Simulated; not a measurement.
# Sn2Pd4Gd2, PBE +U: a self-consistent calculation at fixed positions

Program: an electronic-structure code (development build), plane waves with its own PAW datasets. The cell is a known structure type with other elements put in, at an estimated volume. It was generated, and needn't be a real material.

## Input

Lengths are in Å, energies in eV and positions fractional. Keys for the starting density, mixing and convergence are left out.

```yaml
crystal:
  lattice:
    - [3.42528774, 3.42528774, 6.85057548]
    - [-3.42528774, 3.42528774, 0.0]
    - [3.42528774, 3.42528774, 0.0]
  atoms:
    - { symbol: Sn, position: [0.0, 0.0, 0.0] }
    - { symbol: Sn, position: [0.5, 0.5, 0.0] }
    - { symbol: Pd, position: [0.25, 0.0, 0.25], spin: 1.0 }
    - { symbol: Pd, position: [0.75, 0.5, 0.25], spin: 1.0 }
    - { symbol: Pd, position: [0.25, 0.5, 0.75], spin: 1.0 }
    - { symbol: Pd, position: [0.75, 0.0, 0.75], spin: 1.0 }
    - { symbol: Gd, position: [0.0, 0.5, 0.5], spin: 7.0 }
    - { symbol: Gd, position: [0.5, 0.0, 0.5], spin: 7.0 }
kpoints:
  mp_grid: { grid: [3, 4, 5], shift: [0.0, 0.5, 0.5] }
magnetization:
  spin_polarized: true
scf:
  occupations: { method: fermi_dirac }
  lower_state_search: full
hamiltonian:
  pseudopotentials: { kind: paw }
  xc: pbe
  hubbard:
    projectors: all-electron-ortho-atomic
    sites: [{ species: Gd, l: f, u_eff: 4.38 }]
basis:
  ecutwfc: 420
```

## Result

- Free energy: -58610.6664 eV per cell, -7326.3333 eV per atom (its zero depends on the PAW datasets)
- Energy extrapolated to zero smearing: -58610.5982 eV per cell
- Valence electrons: 136
- k-points at the start of the run: 30 (the crystal's symmetry wasn't imposed)
- Spin: collinear
- Total spin moment of the cell: about 0.0 μB

Electrons near each atom are the smooth valence density's integral over a sphere (radii in Å: Sn 1.40, Pd 1.40, Gd 1.40). The spheres may overlap, only waves up to 11 Å⁻¹ are summed, and the values aren't ionic charges. The spin moments are the program's own, from other spheres that don't overlap.

| Atom | Electrons | Spin moment, μB |
|---|---|---|
| Sn 1 | 12.27 | 0.01 |
| Sn 2 | 12.27 | -0.01 |
| Pd 3 | 17.29 | 0.00 |
| Pd 4 | 17.29 | 0.00 |
| Pd 5 | 17.29 | 0.00 |
| Pd 6 | 17.29 | 0.00 |
| Gd 7 | 15.77 | -7.05 |
| Gd 8 | 15.77 | 7.05 |

Long-wave Fourier components of the smooth valence density, as the integral over the cell of the density times exp(-iG·r), in electrons:

| h k l | d, Å | Re | Im |
|---|---|---|---|
| 0 0 1 | 3.955 | -5.43 | 0.00 |
| 1 1 0 | 3.955 | -5.43 | 0.00 |
| 1 -1 0 | 3.955 | -5.43 | 0.00 |
| 2 0 1 | 3.955 | -5.43 | 0.00 |
| 1 1 1 | 3.425 | -10.2 | 0.00 |
| 1 -1 1 | 3.425 | -10.2 | 0.00 |
| 2 0 0 | 3.425 | -10.2 | 0.00 |
| 0 2 0 | 2.422 | 67.9 | 0.00 |
| 1 1 -1 | 2.422 | 67.9 | 0.00 |
| 1 -1 -1 | 2.422 | 67.9 | 0.00 |
| 2 0 2 | 2.422 | 67.9 | 0.00 |
| 3 1 1 | 2.422 | 67.9 | 0.00 |
| 3 -1 1 | 2.422 | 67.9 | 0.00 |
| 0 2 1 | 2.066 | -2.75 | 0.00 |

This state isn't known to be the ground state.
